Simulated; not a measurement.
# Pd2YbIn, a composed functional: a self-consistent calculation at fixed positions

Program: an electronic-structure code (development build), plane waves with its own PAW datasets. The cell is a known structure type with other elements put in, at an estimated volume. It was generated, and needn't be a real material.

## Input

Lengths are in Å, energies in eV and positions fractional. Keys for the starting density, mixing and convergence are left out.

```yaml
crystal:
  lattice:
    - [0.0, 3.283562, 3.283562]
    - [3.283562, 0.0, 3.283562]
    - [3.283562, 3.283562, 0.0]
  atoms:
    - { symbol: Pd, position: [0.25, 0.25, 0.25] }
    - { symbol: Pd, position: [0.75, 0.75, 0.75] }
    - { symbol: Yb, position: [0.5, 0.5, 0.5] }
    - { symbol: In, position: [0.0, 0.0, 0.0] }
kpoints:
  mp_grid: { grid: [5, 5, 5], shift: [0.0, 0.0, 0.0] }
magnetization:
  spin_polarized: false
scf:
  occupations: { method: fermi_dirac }
  lower_state_search: "off"
hamiltonian:
  pseudopotentials: { kind: paw }
  xc:
    exchange: { pbe: { weight: 1.0, kappa: 1.255, mu: 0.2092 } }
    correlation: pbe
basis:
  ecutwfc: 420
```

## Result

- Free energy: -33327.0009 eV per cell, -8331.7502 eV per atom (its zero depends on the PAW datasets)
- Energy extrapolated to zero smearing: -33326.9067 eV per cell
- Valence electrons: 73
- k-points at the start of the run: 10
- Spin: not polarised

Electrons near each atom are the smooth valence density's integral over a sphere (radii in Å: Pd 1.40, Yb 1.40, In 1.40). The spheres may overlap, only waves up to 11 Å⁻¹ are summed, and the values aren't ionic charges.

| Atom | Electrons |
|---|---|
| Pd 1 | 17.39 |
| Pd 2 | 17.39 |
| Yb 3 | 22.27 |
| In 4 | 11.64 |

Long-wave Fourier components of the smooth valence density, as its integral over the cell times exp(-iG·r), in electrons:

| h k l | d, Å | Re | Im |
|---|---|---|---|
| 0 0 1 | 3.792 | -9.51 | 0.00 |
| 0 1 0 | 3.792 | -9.51 | 0.00 |
| 1 0 0 | 3.792 | -9.51 | 0.00 |
| 1 1 1 | 3.792 | -9.51 | 0.00 |
| 0 1 1 | 3.284 | 0.47 | 0.00 |
| 1 0 1 | 3.284 | 0.47 | 0.00 |
| 1 1 0 | 3.284 | 0.47 | 0.00 |
| 0 1 -1 | 2.322 | 37.5 | 0.00 |
| 1 0 -1 | 2.322 | 37.5 | 0.00 |
| 1 1 2 | 2.322 | 37.5 | 0.00 |
| 1 2 1 | 2.322 | 37.5 | 0.00 |
| 1 -1 0 | 2.322 | 37.5 | 0.00 |
| 2 1 1 | 2.322 | 37.5 | 0.00 |
| 0 1 2 | 1.980 | -7.09 | 0.00 |

This state isn't known to be the ground state.
